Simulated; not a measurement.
# K4Sb2, r2SCAN: a self-consistent calculation at fixed positions

Program: an electronic-structure code (development build), plane waves with its own PAW datasets. The cell is a known structure type with other elements put in, at an estimated volume. It was generated, and needn't be a real material.

## Input

Lengths are in Å, energies in eV and positions fractional. Keys for the starting density, mixing and convergence are left out.

```yaml
crystal:
  lattice:
    - [0.0, 5.171592, 0.0]
    - [5.171592, 0.0, 0.0]
    - [2.585796, 2.585796, -8.997557]
  atoms:
    - { symbol: K, position: [0.5, 0.0, 0.0] }
    - { symbol: K, position: [0.0, 0.5, 0.0] }
    - { symbol: K, position: [0.32825, 0.32825, 0.3435] }
    - { symbol: K, position: [0.67175, 0.67175, 0.6565] }
    - { symbol: Sb, position: [0.13666, 0.13666, 0.72668] }
    - { symbol: Sb, position: [0.86334, 0.86334, 0.27332] }
kpoints:
  mp_grid: { grid: [4, 4, 2], shift: [0.0, 0.0, 0.0] }
magnetization:
  spin_polarized: false
scf:
  occupations: { method: methfessel_paxton, width: 0.0242 }
  lower_state_search: "off"
hamiltonian:
  pseudopotentials: { kind: paw }
  xc: r2scan
basis:
  ecutwfc: 500
```

## Result

- Free energy: -19169.6593 eV per cell, -3194.9432 eV per atom (its zero depends on the PAW datasets)
- Energy extrapolated to zero smearing: -19169.6592 eV per cell
- Valence electrons: 66
- k-points at the start of the run: 14
- Spin: not polarised

Electrons near each atom are the smooth valence density's integral over a sphere (radii in Å: K 1.40, Sb 1.40). The spheres may overlap, only waves up to 11 Å⁻¹ are summed, and the values aren't ionic charges.

| Atom | Electrons |
|---|---|
| K 1 | 7.86 |
| K 2 | 7.86 |
| K 3 | 7.83 |
| K 4 | 7.83 |
| Sb 5 | 13.05 |
| Sb 6 | 13.05 |

Long-wave Fourier components of the smooth valence density, as its integral over the cell times exp(-iG·r), in electrons:

| h k l | d, Å | Re | Im |
|---|---|---|---|
| 0 0 1 | 8.998 | 3.05 | 0.00 |
| 0 1 0 | 4.970 | 9.67 | 0.00 |
| 0 1 1 | 4.970 | 9.67 | 0.00 |
| 1 0 0 | 4.970 | 9.67 | 0.00 |
| 1 0 1 | 4.970 | 9.67 | 0.00 |
| 0 0 2 | 4.499 | -14.4 | 0.00 |
| 0 1 2 | 3.917 | -5.83 | 0.00 |
| 0 1 -1 | 3.917 | -5.82 | 0.00 |
| 1 0 2 | 3.917 | -5.83 | 0.00 |
| 1 0 -1 | 3.917 | -5.82 | 0.00 |
| 1 1 1 | 3.657 | 20.5 | 0.00 |
| 1 -1 0 | 3.657 | 20.5 | 0.00 |
| 1 1 0 | 3.388 | -20.2 | 0.00 |
| 1 1 2 | 3.388 | -20.2 | 0.00 |

This state isn't known to be the ground state.
